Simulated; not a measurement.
# MoO6RuSr2, PBE: a self-consistent calculation at fixed positions

Program: an electronic-structure code (development build), plane waves with its own PAW datasets. The cell is a known structure type with other elements put in, then strained and with its atoms displaced. It was generated, and needn't be a real material.

## Input

Lengths are in Å, energies in eV and positions fractional. Keys for the starting density, mixing and convergence are left out.

```yaml
crystal:
  lattice:
    - [-0.076685, 4.127323, 4.059601]
    - [3.921599, 0.051007, 3.93191]
    - [4.093442, 4.171474, -0.120836]
  atoms:
    - { symbol: Mo, position: [0.981811, 0.010739, 0.978071] }
    - { symbol: O, position: [0.757293, 0.270021, 0.228849] }
    - { symbol: O, position: [0.231437, 0.76051, 0.249955] }
    - { symbol: O, position: [0.240091, 0.766299, 0.725111] }
    - { symbol: O, position: [0.750976, 0.24917, 0.760215] }
    - { symbol: O, position: [0.265608, 0.253853, 0.736795] }
    - { symbol: O, position: [0.74809, 0.727625, 0.260423] }
    - { symbol: Ru, position: [0.515548, 0.472325, 0.487038] }
    - { symbol: Sr, position: [0.305144, 0.237372, 0.238189] }
    - { symbol: Sr, position: [0.755393, 0.736578, 0.719454] }
kpoints:
  mp_grid: { grid: [4, 4, 4], shift: [0.5, 0.0, 0.0] }
magnetization:
  spin_polarized: false
scf:
  occupations: { method: methfessel_paxton, width: 0.0124 }
  lower_state_search: "off"
hamiltonian:
  pseudopotentials: { kind: paw }
  xc: pbe
basis:
  ecutwfc: 420
```

## Result

- Free energy: -21332.8116 eV per cell, -2133.2812 eV per atom (its zero depends on the PAW datasets)
- Energy extrapolated to zero smearing: -21332.8116 eV per cell
- Valence electrons: 86
- k-points at the start of the run: 32
- Spin: not polarised

Electrons near each atom are the smooth valence density's integral over a sphere (radii in Å: Mo 1.40, O 0.95, Ru 1.40, Sr 1.40). The spheres may overlap, only waves up to 11 Å⁻¹ are summed, and the values aren't ionic charges.

| Atom | Electrons |
|---|---|
| Mo 1 | 13.01 |
| O 2 | 5.72 |
| O 3 | 5.61 |
| O 4 | 5.64 |
| O 5 | 5.75 |
| O 6 | 5.69 |
| O 7 | 5.68 |
| Ru 8 | 15.69 |
| Sr 9 | 8.00 |
| Sr 10 | 7.99 |

Long-wave Fourier components of the smooth valence density, as its integral over the cell times exp(-iG·r), in electrons:

| h k l | d, Å | Re | Im |
|---|---|---|---|
| 0 0 1 | 4.835 | -3.63 | 0.21 |
| 1 0 0 | 4.767 | -3.63 | 2.81 |
| 1 1 1 | 4.645 | -0.10 | -0.10 |
| 0 1 0 | 4.568 | -2.63 | -2.80 |
| 1 0 1 | 4.123 | 19.4 | 3.94 |
| 1 1 0 | 4.050 | 19.5 | 1.70 |
| 0 1 1 | 4.039 | 19.2 | 0.71 |
| 1 0 -1 | 2.952 | 16.5 | -2.30 |
| 1 1 2 | 2.920 | 15.9 | 4.93 |
| 2 1 1 | 2.893 | 15.5 | 1.51 |
| 0 1 -1 | 2.885 | 16.1 | -3.77 |
| 1 -1 0 | 2.852 | 15.4 | -6.18 |
| 1 2 1 | 2.776 | 15.0 | 4.22 |
| 1 0 2 | 2.506 | -2.57 | 1.91 |

This state isn't known to be the ground state.
